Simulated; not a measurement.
# Sn2Y2Au2, a composed functional: a self-consistent calculation at fixed positions

Program: an electronic-structure code (development build), plane waves with its own PAW datasets. The cell is strained, with displaced atoms. It was generated, and needn't be a real material.

## Input

Lengths are in Å, energies in eV and positions fractional. Keys for the starting density, mixing and convergence are left out.

```yaml
crystal:
  lattice:
    - [2.326139, 3.994215, -0.006923]
    - [-2.354807, 4.010766, 0.001445]
    - [-0.013309, -0.005029, 7.329066]
  atoms:
    - { symbol: Sn, position: [0.629643, 0.696799, 0.454312] }
    - { symbol: Sn, position: [0.315042, 0.365244, 0.984181] }
    - { symbol: "Y", position: [0.015617, 0.999723, 0.271331] }
    - { symbol: "Y", position: [0.991065, 0.96915, 0.713099] }
    - { symbol: Au, position: [0.641599, 0.646302, 0.057838] }
    - { symbol: Au, position: [0.373142, 0.294775, 0.581545] }
kpoints:
  mp_grid: { grid: [5, 5, 3], shift: [0.5, 0.0, 0.5] }
magnetization:
  spin_polarized: false
scf:
  occupations: { method: fermi_dirac }
  lower_state_search: "off"
hamiltonian:
  pseudopotentials: { kind: paw }
  xc:
    exchange: { pbe: { weight: 1.0, kappa: 0.584, mu: 0.1655 } }
    correlation: lyp
basis:
  ecutwfc: 420
```

## Result

- Free energy: -45648.6148 eV per cell, -7608.1025 eV per atom (its zero depends on the PAW datasets)
- Energy extrapolated to zero smearing: -45648.5933 eV per cell
- Valence electrons: 88
- k-points at the start of the run: 38
- Spin: not polarised

Electrons near each atom are the smooth valence density's integral over a sphere (radii in Å: Sn 1.40, Y 1.40, Au 1.40). The spheres may overlap, only waves up to 11 Å⁻¹ are summed, and the values aren't ionic charges.

| Atom | Electrons |
|---|---|
| Sn 1 | 12.56 |
| Sn 2 | 12.45 |
| Y 3 | 8.96 |
| Y 4 | 8.98 |
| Au 5 | 18.02 |
| Au 6 | 18.07 |

Long-wave Fourier components of the smooth valence density, as the integral over the cell of the density times exp(-iG·r), in electrons:

| h k l | d, Å | Re | Im |
|---|---|---|---|
| 0 0 1 | 7.329 | -1.86 | -0.13 |
| 0 1 0 | 4.053 | -8.98 | 1.00 |
| 1 0 0 | 4.028 | -16.2 | -1.31 |
| 1 1 0 | 4.002 | -5.79 | -0.27 |
| 0 0 2 | 3.664 | 22.7 | -14.8 |
| 0 1 1 | 3.551 | 2.31 | 6.46 |
| 0 1 -1 | 3.543 | -21.9 | 4.31 |
| 1 0 -1 | 3.536 | -9.74 | 3.19 |
| 1 0 1 | 3.525 | 10.6 | 2.73 |
| 1 1 -1 | 3.515 | 16.3 | -4.60 |
| 1 1 1 | 3.511 | -14.8 | -7.71 |
| 0 1 2 | 2.722 | -27.3 | 4.30 |
| 1 0 -2 | 2.716 | -22.2 | -6.25 |
| 0 1 -2 | 2.715 | -16.2 | -2.96 |

This state isn't known to be the ground state.
